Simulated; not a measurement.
# RbIO3, LDA: a self-consistent calculation at fixed positions

Program: an electronic-structure code (development build), plane waves with its own PAW datasets. The cell is a known structure type with other elements put in, at an estimated volume. It was generated, and needn't be a real material.

## Input

Lengths are in Å, energies in eV and positions fractional. Keys for the starting density, mixing and convergence are left out.

```yaml
crystal:
  lattice:
    - [4.67129, 0.0, 0.0]
    - [0.0, 4.67129, 0.0]
    - [0.0, 0.0, 4.67129]
  atoms:
    - { symbol: Rb, position: [0.0, 0.0, 0.0] }
    - { symbol: I, position: [0.5, 0.5, 0.5] }
    - { symbol: O, position: [0.0, 0.0, 0.5] }
    - { symbol: O, position: [0.5, 0.0, 0.0] }
    - { symbol: O, position: [0.0, 0.5, 0.0] }
kpoints:
  mp_grid: { grid: [4, 4, 4], shift: [0.5, 0.5, 0.5] }
magnetization:
  spin_polarized: false
scf:
  occupations: { method: fermi_dirac }
  lower_state_search: "off"
hamiltonian:
  pseudopotentials: { kind: paw }
  xc: lda
basis:
  ecutwfc: 420
```

## Result

- Free energy: -12178.4518 eV per cell, -2435.6904 eV per atom (its zero depends on the PAW datasets)
- Energy extrapolated to zero smearing: -12178.2917 eV per cell
- Valence electrons: 44
- k-points at the start of the run: 4
- Spin: not polarised

Electrons near each atom are the smooth valence density's integral over a sphere (radii in Å: Rb 1.40, I 1.40, O 0.95). The spheres may overlap, only waves up to 11 Å⁻¹ are summed, and the values aren't ionic charges.

| Atom | Electrons |
|---|---|
| Rb 1 | 7.64 |
| I 2 | 14.62 |
| O 3 | 5.25 |
| O 4 | 5.25 |
| O 5 | 5.25 |

Long-wave Fourier components of the smooth valence density, as the integral over the cell of the density times exp(-iG·r), in electrons:

| h k l | d, Å | Re | Im |
|---|---|---|---|
| 0 0 1 | 4.671 | -1.64 | 0.00 |
| 0 1 0 | 4.671 | -1.64 | 0.00 |
| 1 0 0 | 4.671 | -1.64 | 0.00 |
| 0 1 1 | 3.303 | 10.7 | 0.00 |
| 0 1 -1 | 3.303 | 10.7 | 0.00 |
| 1 0 1 | 3.303 | 10.7 | 0.00 |
| 1 0 -1 | 3.303 | 10.7 | 0.00 |
| 1 1 0 | 3.303 | 10.7 | 0.00 |
| 1 -1 0 | 3.303 | 10.7 | 0.00 |
| 1 1 1 | 2.697 | -17.5 | 0.00 |
| 1 1 -1 | 2.697 | -17.5 | 0.00 |
| 1 -1 1 | 2.697 | -17.5 | 0.00 |
| 1 -1 -1 | 2.697 | -17.5 | 0.00 |
| 0 0 2 | 2.336 | 21.0 | 0.00 |

This state isn't known to be the ground state.
